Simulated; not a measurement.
# TaRh3, PBE +U: a self-consistent calculation at fixed positions

Program: an electronic-structure code (development build), plane waves with its own PAW datasets. The cell is a crystal's, with a point defect. It was generated, and needn't be a real material.

## Input

Lengths are in Å, energies in eV and positions fractional. Keys for the starting density, mixing and convergence are left out.

```yaml
crystal:
  lattice:
    - [3.865837, 0.05941, -0.004957]
    - [0.05941, 3.891701, -0.134226]
    - [-0.004957, -0.134226, 3.856245]
  atoms:
    - { symbol: Ta, position: [0.008604, 0.516249, 0.521585] }
    - { symbol: Rh, position: [0.501396, 0.985549, 0.4855], spin: 1.0 }
    - { symbol: Rh, position: [0.507462, 0.506524, 0.970656], spin: 1.0 }
    - { symbol: Rh, position: [0.966036, 0.984341, 0.999631], spin: 1.0 }
kpoints:
  mp_grid: { grid: [5, 5, 5], shift: [0.0, 0.0, 0.0] }
magnetization:
  spin_polarized: true
scf:
  occupations: { method: fermi_dirac }
hamiltonian:
  pseudopotentials: { kind: paw }
  xc: pbe
  hubbard:
    sites: [{ species: Rh, l: d, u_eff: 2.12 }]
    projectors: all-electron-ortho-atomic
basis:
  ecutwfc: 420
```

## Result

- Free energy: -29138.3268 eV per cell, -7284.5817 eV per atom (its zero depends on the PAW datasets)
- Energy extrapolated to zero smearing: -29138.2852 eV per cell
- Valence electrons: 64
- k-points at the start of the run: 63
- Spin: collinear, with every site's spin moment under 0.01 μB

Electrons near each atom are the smooth valence density's integral over a sphere (radii in Å: Ta 1.40, Rh 1.40). The spheres may overlap, only waves up to 11 Å⁻¹ are summed, and the values aren't ionic charges.

| Atom | Electrons |
|---|---|
| Ta 1 | 11.32 |
| Rh 2 | 16.59 |
| Rh 3 | 16.62 |
| Rh 4 | 16.62 |

Long-wave Fourier components of the smooth valence density, as its integral over the cell times exp(-iG·r), in electrons:

| h k l | d, Å | Re | Im |
|---|---|---|---|
| 0 1 0 | 3.883 | 4.39 | 3.82 |
| 1 0 0 | 3.865 | -4.73 | 2.95 |
| 0 0 1 | 3.849 | 4.35 | 2.37 |
| 0 1 -1 | 2.834 | -3.93 | 3.48 |
| 1 1 0 | 2.782 | 3.70 | 2.32 |
| 1 0 -1 | 2.729 | 4.11 | 2.85 |
| 1 0 1 | 2.726 | 4.02 | 2.66 |
| 1 -1 0 | 2.698 | 4.06 | 1.72 |
| 0 1 1 | 2.644 | -3.98 | -3.48 |
| 1 1 -1 | 2.311 | 28.2 | 0.12 |
| 1 -1 1 | 2.260 | 27.8 | 1.88 |
| 1 1 1 | 2.203 | 26.3 | 3.25 |
| 1 -1 -1 | 2.162 | 25.9 | -1.27 |
| 0 2 0 | 1.942 | 21.9 | 1.23 |

This state isn't known to be the ground state.
